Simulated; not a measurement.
# Ni4P8, BLYP: a self-consistent calculation at fixed positions

Program: an electronic-structure code (development build), plane waves with its own PAW datasets. The cell is a slab in vacuum. It was generated, and needn't be a real material.

## Input

Lengths are in Å, energies in eV and positions fractional. Keys for the starting density, mixing and convergence are left out.

```yaml
crystal:
  lattice:
    - [5.427835, 0.0, 0.0]
    - [-0.096888, 5.25585, 0.0]
    - [0.0, 0.0, 16.867082]
  atoms:
    - { symbol: Ni, position: [0.016385, 0.021838, 0.07944] }
    - { symbol: Ni, position: [0.556282, 0.987049, 0.258277] }
    - { symbol: Ni, position: [0.525102, 0.46295, 0.07124] }
    - { symbol: Ni, position: [0.016851, 0.455018, 0.242527] }
    - { symbol: P, position: [0.888167, 0.323346, 0.112418] }
    - { symbol: P, position: [0.6668, 0.536453, 0.290863] }
    - { symbol: P, position: [0.39284, 0.080311, 0.055696] }
    - { symbol: P, position: [0.128629, 0.888848, 0.192575] }
    - { symbol: P, position: [0.156448, 0.632008, 0.048574] }
    - { symbol: P, position: [0.387335, 0.374277, 0.191213] }
    - { symbol: P, position: [0.680935, 0.93623, 0.118222] }
    - { symbol: P, position: [0.865246, 0.039054, 0.295012] }
kpoints:
  mp_grid: { grid: [4, 4, 1], shift: [0.5, 0.0, 0.0] }
magnetization:
  spin_polarized: false
scf:
  occupations: { method: fermi_dirac }
  lower_state_search: "off"
hamiltonian:
  pseudopotentials: { kind: paw }
  xc: blyp
basis:
  ecutwfc: 420
```

## Result

- Free energy: -29464.6875 eV per cell, -2455.3906 eV per atom (its zero depends on the PAW datasets)
- Energy extrapolated to zero smearing: -29464.5744 eV per cell
- Valence electrons: 112
- k-points at the start of the run: 8
- Spin: not polarised

Electrons near each atom are the smooth valence density's integral over a sphere (radii in Å: Ni 1.38, P 1.39). The spheres may overlap, only waves up to 11 Å⁻¹ are summed, and the values aren't ionic charges.

| Atom | Electrons |
|---|---|
| Ni 1 | 19.26 |
| Ni 2 | 18.15 |
| Ni 3 | 18.14 |
| Ni 4 | 17.96 |
| P 5 | 5.68 |
| P 6 | 4.50 |
| P 7 | 5.15 |
| P 8 | 4.68 |
| P 9 | 4.52 |
| P 10 | 4.65 |
| P 11 | 5.33 |
| P 12 | 5.36 |

Long-wave Fourier components of the smooth valence density, as its integral over the cell times exp(-iG·r), in electrons:

| h k l | d, Å | Re | Im |
|---|---|---|---|
| 0 0 1 | 16.867 | 48.8 | -79.6 |
| 0 0 2 | 8.434 | -20.2 | -43.1 |
| 0 0 3 | 5.622 | 3.79 | -3.65 |
| 1 0 0 | 5.427 | 1.78 | 6.11 |
| 0 1 0 | 5.256 | 3.44 | -10.4 |
| 1 0 1 | 5.166 | 8.44 | -5.92 |
| 1 0 -1 | 5.166 | -6.01 | -1.13 |
| 0 1 1 | 5.018 | -6.93 | -9.20 |
| 0 1 -1 | 5.018 | 7.09 | -3.10 |
| 1 0 2 | 4.564 | -6.13 | -11.5 |
| 1 0 -2 | 4.564 | 0.96 | -3.44 |
| 0 1 2 | 4.460 | -7.83 | 0.08 |
| 0 1 -2 | 4.460 | 5.16 | 0.29 |
| 0 0 4 | 4.217 | 19.7 | -35.7 |

This state isn't known to be the ground state.
